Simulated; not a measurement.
# SnNbRh, PBE: a self-consistent calculation at fixed positions

Program: an electronic-structure code (development build), plane waves with its own PAW datasets. The cell is strained, with displaced atoms. It was generated, and needn't be a real material.

## Input

Lengths are in Å, energies in eV and positions fractional. Keys for the starting density, mixing and convergence are left out.

```yaml
crystal:
  lattice:
    - [0.062414, 3.162601, 3.043178]
    - [3.11664, 0.100949, 3.004643]
    - [3.108404, 3.11583, 0.109185]
  atoms:
    - { symbol: Sn, position: [0.264585, 0.234955, 0.253078] }
    - { symbol: Nb, position: [0.010344, 0.016133, 0.968203] }
    - { symbol: Rh, position: [0.518476, 0.496042, 0.481495] }
kpoints:
  mp_grid: { grid: [5, 5, 5], shift: [0.0, 0.5, 0.5] }
magnetization:
  spin_polarized: false
scf:
  occupations: { method: fermi_dirac }
  lower_state_search: "off"
hamiltonian:
  pseudopotentials: { kind: paw }
  xc: pbe
basis:
  ecutwfc: 420
```

## Result

- Free energy: -16977.8963 eV per cell, -5659.2988 eV per atom (its zero depends on the PAW datasets)
- Energy extrapolated to zero smearing: -16977.8425 eV per cell
- Valence electrons: 44
- k-points at the start of the run: 63
- Spin: not polarised

Electrons near each atom are the smooth valence density's integral over a sphere (radii in Å: Sn 1.40, Nb 1.40, Rh 1.40). The spheres may overlap, only waves up to 11 Å⁻¹ are summed, and the values aren't ionic charges.

| Atom | Electrons |
|---|---|
| Sn 1 | 12.96 |
| Nb 2 | 11.41 |
| Rh 3 | 16.38 |

Long-wave Fourier components of the smooth valence density, as the integral over the cell of the density times exp(-iG·r), in electrons:

| h k l | d, Å | Re | Im |
|---|---|---|---|
| 1 1 1 | 3.621 | -4.03 | 9.40 |
| 1 0 0 | 3.525 | -4.95 | -8.31 |
| 0 1 0 | 3.465 | -3.32 | -10.2 |
| 0 0 1 | 3.450 | -4.44 | -8.90 |
| 1 0 1 | 3.086 | 9.50 | 1.89 |
| 0 1 1 | 3.080 | 9.38 | 1.61 |
| 1 1 0 | 2.966 | 8.99 | -2.10 |
| 1 1 2 | 2.198 | 17.7 | 1.86 |
| 2 1 1 | 2.192 | 17.8 | -1.47 |
| 1 -1 0 | 2.162 | 17.4 | -1.95 |
| 1 2 1 | 2.161 | 17.5 | 0.51 |
| 1 0 -1 | 2.113 | 16.5 | -3.12 |
| 0 1 -1 | 2.088 | 16.4 | -1.21 |
| 2 1 2 | 1.892 | -3.38 | -4.31 |

This state isn't known to be the ground state.
